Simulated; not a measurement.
# Fe2AlB2Be8, a composed functional: a self-consistent calculation at fixed positions

Program: an electronic-structure code (development build), plane waves with its own PAW datasets. The cell is a stack of two films. It was generated, and needn't be a real material.

## Input

Lengths are in Å, energies in eV and positions fractional. Keys for the starting density, mixing and convergence are left out.

```yaml
crystal:
  lattice:
    - [3.250933, 0.006113, -0.009145]
    - [-0.004831, -2.585114, -0.0213]
    - [-0.040317, 0.118807, 14.38147]
  atoms:
    - { symbol: Fe, position: [0.171433, 0.534098, 0.22659], spin: 4.0 }
    - { symbol: Fe, position: [0.72512, 0.445615, 0.056962], spin: 4.0 }
    - { symbol: Al, position: [0.66279, 0.007521, 0.326531] }
    - { symbol: B, position: [0.679994, 0.018297, 0.160331] }
    - { symbol: B, position: [0.180839, 0.001115, 0.109365] }
    - { symbol: Be, position: [0.653203, 0.296857, 0.531568] }
    - { symbol: Be, position: [0.537033, 0.741708, 0.673549] }
    - { symbol: Be, position: [0.55178, 0.237913, 0.793848] }
    - { symbol: Be, position: [0.584464, 0.80529, 0.928606] }
    - { symbol: Be, position: [0.054297, 0.295814, 0.440125] }
    - { symbol: Be, position: [0.147039, 0.803407, 0.586713] }
    - { symbol: Be, position: [0.101899, 0.311704, 0.706621] }
    - { symbol: Be, position: [0.100662, 0.745128, 0.852737] }
kpoints:
  mp_grid: { grid: [6, 7, 2], shift: [0.0, 0.5, 0.5] }
magnetization:
  spin_polarized: true
scf:
  occupations: { method: gaussian, width: 0.0667 }
hamiltonian:
  pseudopotentials: { kind: paw }
  xc: { exchange: { pbe: 0.87, rpw86: 0.13 }, correlation: pbe }
basis:
  ecutwfc: 420
```

## Result

- Free energy: -10558.4810 eV per cell, -812.1908 eV per atom (its zero depends on the PAW datasets)
- Energy extrapolated to zero smearing: -10558.4763 eV per cell
- Valence electrons: 57
- k-points at the start of the run: 42
- Spin: collinear
- Total spin moment of the cell: about -0.8 μB

Electrons near each atom are the smooth valence density's integral over a sphere (radii in Å: Fe 1.40, Al 1.40, B 1.15, Be 1.31). The spheres may overlap, only waves up to 11 Å⁻¹ are summed, and the values aren't ionic charges. The spin moments are the program's own, from other spheres that don't overlap.

| Atom | Electrons | Spin moment, μB |
|---|---|---|
| Fe 1 | 16.39 | -0.30 |
| Fe 2 | 16.54 | -0.48 |
| Al 3 | 2.51 | 0.01 |
| B 4 | 3.41 | 0.01 |
| B 5 | 3.25 | 0.01 |
| Be 6 | 2.13 | 0.00 |
| Be 7 | 2.58 | 0.00 |
| Be 8 | 2.42 | 0.00 |
| Be 9 | 2.18 | 0.01 |
| Be 10 | 2.03 | 0.00 |
| Be 11 | 2.43 | 0.00 |
| Be 12 | 2.53 | 0.00 |
| Be 13 | 2.15 | 0.00 |

Long-wave Fourier components of the smooth valence density, as its integral over the cell times exp(-iG·r), in electrons:

| h k l | d, Å | Re | Im |
|---|---|---|---|
| 0 0 1 | 14.380 | 16.3 | -19.5 |
| 0 0 2 | 7.190 | -4.66 | -16.7 |
| 0 0 3 | 4.793 | -2.02 | -1.00 |
| 0 0 4 | 3.595 | 8.96 | -4.93 |
| 1 0 0 | 3.251 | 3.25 | 1.50 |
| 1 0 -1 | 3.175 | 3.59 | 14.3 |
| 1 0 1 | 3.167 | -6.39 | 3.97 |
| 1 0 -2 | 2.969 | -9.47 | 18.1 |
| 1 0 2 | 2.956 | -1.93 | 17.1 |
| 0 0 5 | 2.876 | 3.52 | -17.5 |
| 1 0 -3 | 2.698 | -20.1 | 3.18 |
| 1 0 3 | 2.683 | 13.9 | 13.8 |
| 0 1 0 | 2.585 | -17.9 | -1.44 |
| 0 1 -1 | 2.551 | -9.62 | -14.1 |

This state isn't known to be the ground state.
